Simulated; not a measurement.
# Mn8Ge8Y8, r2SCAN: a self-consistent calculation at fixed positions

Program: an electronic-structure code (development build), plane waves with its own PAW datasets. The cell is strained, with displaced atoms. It was generated, and needn't be a real material.

## Input

Lengths are in Å, energies in eV and positions fractional. Keys for the starting density, mixing and convergence are left out.

```yaml
crystal:
  lattice:
    - [7.209781, 0.036628, 0.04559]
    - [0.042718, 8.11275, 0.114839]
    - [0.052885, 0.114224, 8.191196]
  atoms:
    - { symbol: Mn, position: [0.179316, 0.148683, 0.065601] }
    - { symbol: Mn, position: [0.131134, 0.628145, 0.047026] }
    - { symbol: Mn, position: [0.356696, 0.367817, 0.551929] }
    - { symbol: Mn, position: [0.347374, 0.861465, 0.511106] }
    - { symbol: Mn, position: [0.645156, 0.104856, 0.445543] }
    - { symbol: Mn, position: [0.628522, 0.637896, 0.452712] }
    - { symbol: Mn, position: [0.865333, 0.382689, 0.958007] }
    - { symbol: Mn, position: [0.84028, 0.882733, 0.952405] }
    - { symbol: Ge, position: [0.276381, 0.133964, 0.361633] }
    - { symbol: Ge, position: [0.309578, 0.595595, 0.381379] }
    - { symbol: Ge, position: [0.208895, 0.343238, 0.869716] }
    - { symbol: Ge, position: [0.202058, 0.89283, 0.897396] }
    - { symbol: Ge, position: [0.766783, 0.141758, 0.120932] }
    - { symbol: Ge, position: [0.76705, 0.616802, 0.130773] }
    - { symbol: Ge, position: [0.743883, 0.410873, 0.629913] }
    - { symbol: Ge, position: [0.721816, 0.869191, 0.655484] }
    - { symbol: "Y", position: [0.974982, 0.152577, 0.703819] }
    - { symbol: "Y", position: [0.026224, 0.65323, 0.632874] }
    - { symbol: "Y", position: [0.499402, 0.381387, 0.19439] }
    - { symbol: "Y", position: [0.478817, 0.850633, 0.157234] }
    - { symbol: "Y", position: [0.503181, 0.099711, 0.809837] }
    - { symbol: "Y", position: [0.52776, 0.594387, 0.837542] }
    - { symbol: "Y", position: [0.956846, 0.394437, 0.350471] }
    - { symbol: "Y", position: [0.985231, 0.89693, 0.273276] }
kpoints:
  mp_grid: { grid: [3, 3, 3], shift: [0.5, 0.0, 0.5] }
magnetization:
  spin_polarized: false
scf:
  occupations: { method: cold, width: 0.0692 }
  lower_state_search: "off"
hamiltonian:
  pseudopotentials: { kind: paw }
  xc: r2scan
basis:
  ecutwfc: 500
```

## Result

- Free energy: -96531.1440 eV per cell, -4022.1310 eV per atom (its zero depends on the PAW datasets)
- Energy extrapolated to zero smearing: -96531.1472 eV per cell
- Valence electrons: 320
- k-points at the start of the run: 14
- Spin: not polarised

Electrons near each atom are the smooth valence density's integral over a sphere (radii in Å: Mn 1.40, Ge 1.40, Y 1.40). The spheres may overlap, only waves up to 11 Å⁻¹ are summed, and the values aren't ionic charges.

| Atom | Electrons |
|---|---|
| Mn 1 | 14.58 |
| Mn 2 | 14.24 |
| Mn 3 | 14.38 |
| Mn 4 | 14.30 |
| Mn 5 | 14.19 |
| Mn 6 | 14.46 |
| Mn 7 | 14.45 |
| Mn 8 | 14.45 |
| Ge 9 | 13.12 |
| Ge 10 | 13.39 |
| Ge 11 | 13.25 |
| Ge 12 | 13.12 |
| Ge 13 | 13.14 |
| Ge 14 | 13.27 |
| Ge 15 | 13.25 |
| Ge 16 | 13.17 |
| Y 17 | 8.95 |
| Y 18 | 8.86 |
| Y 19 | 8.97 |
| Y 20 | 8.90 |
| Y 21 | 8.88 |
| Y 22 | 8.87 |
| Y 23 | 8.90 |
| Y 24 | 8.87 |

Long-wave Fourier components of the smooth valence density, as the integral over the cell of the density times exp(-iG·r), in electrons:

| h k l | d, Å | Re | Im |
|---|---|---|---|
| 0 0 1 | 8.188 | 3.68 | -5.91 |
| 0 1 0 | 8.110 | -4.02 | -1.75 |
| 1 0 0 | 7.209 | -2.83 | 3.77 |
| 0 1 1 | 5.845 | 9.71 | -2.83 |
| 0 1 -1 | 5.683 | 6.62 | -4.03 |
| 1 0 1 | 5.445 | 39.1 | 7.83 |
| 1 1 0 | 5.415 | -6.64 | -7.99 |
| 1 0 -1 | 5.377 | 51.3 | -4.49 |
| 1 -1 0 | 5.361 | 6.61 | 0.97 |
| 1 1 1 | 4.576 | -4.69 | -8.23 |
| 1 -1 -1 | 4.504 | 7.00 | -7.62 |
| 1 -1 1 | 4.467 | -1.26 | -3.76 |
| 1 1 -1 | 4.460 | 0.46 | 3.75 |
| 0 0 2 | 4.094 | 44.6 | 0.81 |

This state isn't known to be the ground state. Spin polarisation was switched off, and a magnetic state may lie much lower.
